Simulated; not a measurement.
# Ru2F5, HSE06: a self-consistent calculation at fixed positions

Program: an electronic-structure code (development build), plane waves with its own PAW datasets. The cell is a crystal's, with a point defect. It was generated, and needn't be a real material.

## Input

Lengths are in Å, energies in eV and positions fractional. Keys for the starting density, mixing and convergence are left out.

```yaml
crystal:
  lattice:
    - [0.008009, -2.790492, 4.135322]
    - [2.270514, -1.617397, -4.133395]
    - [3.139211, 1.620884, 4.14632]
  atoms:
    - { symbol: Ru, position: [0.003049, 0.996706, 0.006772] }
    - { symbol: Ru, position: [0.486313, 0.497853, 0.506748] }
    - { symbol: F, position: [0.403212, 0.895301, 0.749693] }
    - { symbol: F, position: [0.110951, 0.251924, 0.755083] }
    - { symbol: F, position: [0.768438, 0.590073, 0.72977] }
    - { symbol: F, position: [0.908458, 0.746944, 0.2387] }
    - { symbol: F, position: [0.259741, 0.408151, 0.246862] }
kpoints:
  mp_grid: { grid: [3, 3, 2], shift: [0, 0, 0] }
magnetization:
  spin_polarized: false
scf:
  occupations: { method: fermi_dirac, width: 0.0108 }
hamiltonian:
  pseudopotentials: { kind: paw }
  xc: hse06
basis:
  ecutwfc: 420
```

## Result

The hybrid ran on the mesh above. Its free energy and density were then corrected to a 5×5×4 mesh, by adding the change that a PBE run showed between the two meshes.

- Free energy: -15795.9517 eV per cell, -2256.5645 eV per atom (its zero depends on the PAW datasets)
- Valence electrons: 67
- k-points at the start of the run: 10
- Spin: not polarised

Electrons near each atom are the smooth valence density's integral over a sphere (radii in Å: Ru 1.40, F 0.96). The spheres may overlap, only waves up to 11 Å⁻¹ are summed, and the values aren't ionic charges.

| Atom | Electrons |
|---|---|
| Ru 1 | 15.28 |
| Ru 2 | 15.33 |
| F 3 | 6.78 |
| F 4 | 6.80 |
| F 5 | 6.76 |
| F 6 | 6.78 |
| F 7 | 6.79 |

Long-wave Fourier components of the smooth valence density, as its integral over the cell times exp(-iG·r), in electrons:

| h k l | d, Å | Re | Im |
|---|---|---|---|
| 0 0 1 | 4.598 | -0.03 | 6.46 |
| 1 -1 1 | 4.138 | 0.23 | -7.42 |
| 1 0 0 | 4.105 | 5.37 | -5.46 |
| 0 1 0 | 4.103 | -5.85 | 3.89 |
| 1 0 1 | 3.659 | 20.9 | -5.32 |
| 0 1 -1 | 3.657 | 20.5 | -3.80 |
| 1 -1 0 | 3.651 | 29.2 | -0.38 |
| 1 -1 2 | 2.707 | 9.24 | -1.58 |
| 1 0 -1 | 2.686 | 18.8 | 4.44 |
| 0 1 1 | 2.686 | 19.4 | 3.54 |
| 2 -1 1 | 2.494 | 5.54 | 5.16 |
| 1 -2 1 | 2.493 | 3.07 | -4.09 |
| 1 1 0 | 2.481 | 3.03 | -3.12 |
| 1 0 2 | 2.327 | -2.41 | 2.12 |

This state isn't known to be the ground state.
